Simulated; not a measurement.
# CmAs, PBEsol: a self-consistent calculation at fixed positions

Program: an electronic-structure code (development build), plane waves with its own PAW datasets. The cell matches entry 1008976 of the Crystallography Open Database, at 1.044 times its volume per atom.

## Input

Lengths are in Å, energies in eV and positions fractional. Keys for the starting density, mixing and convergence are left out.

```yaml
crystal:
  lattice:
    - [0.0, 2.993393, 2.993393]
    - [2.993393, 0.0, 2.993393]
    - [2.993393, 2.993393, 0.0]
  atoms:
    - { symbol: Cm, position: [0.5, 0.5, 0.5] }
    - { symbol: As, position: [0.0, 0.0, 0.0] }
kpoints:
  mp_grid: { grid: [5, 5, 5], shift: [0.0, 0.0, 0.0] }
magnetization:
  spin_polarized: false
scf:
  occupations: { method: methfessel_paxton, width: 0.1788 }
  lower_state_search: "off"
hamiltonian:
  pseudopotentials: { kind: paw }
  xc: pbesol
basis:
  ecutwfc: 420
```

## Result

- Free energy: -20804.3549 eV per cell, -10402.1775 eV per atom (its zero depends on the PAW datasets)
- Energy extrapolated to zero smearing: -20804.3269 eV per cell
- Valence electrons: 33
- k-points at the start of the run: 10
- Spin: not polarised

Electrons near each atom are the smooth valence density's integral over a sphere (radii in Å: Cm 1.40, As 1.40). The spheres may overlap, only waves up to 11 Å⁻¹ are summed, and the values aren't ionic charges.

| Atom | Electrons |
|---|---|
| Cm 1 | 15.39 |
| As 2 | 14.12 |

Long-wave Fourier components of the smooth valence density, as its integral over the cell times exp(-iG·r), in electrons:

| h k l | d, Å | Re | Im |
|---|---|---|---|
| 0 0 1 | 3.457 | 0.07 | 0.00 |
| 0 1 0 | 3.457 | 0.07 | 0.00 |
| 1 0 0 | 3.457 | 0.07 | 0.00 |
| 1 1 1 | 3.457 | 0.07 | 0.00 |
| 0 1 1 | 2.993 | 19.6 | 0.00 |
| 1 0 1 | 2.993 | 19.6 | 0.00 |
| 1 1 0 | 2.993 | 19.6 | 0.00 |
| 0 1 -1 | 2.117 | 13.6 | 0.00 |
| 1 0 -1 | 2.117 | 13.6 | 0.00 |
| 1 1 2 | 2.117 | 13.6 | 0.00 |
| 1 -1 0 | 2.117 | 13.6 | 0.00 |
| 1 2 1 | 2.117 | 13.6 | 0.00 |
| 2 1 1 | 2.117 | 13.6 | 0.00 |
| 0 1 2 | 1.805 | 1.86 | 0.00 |

This state isn't known to be the ground state.
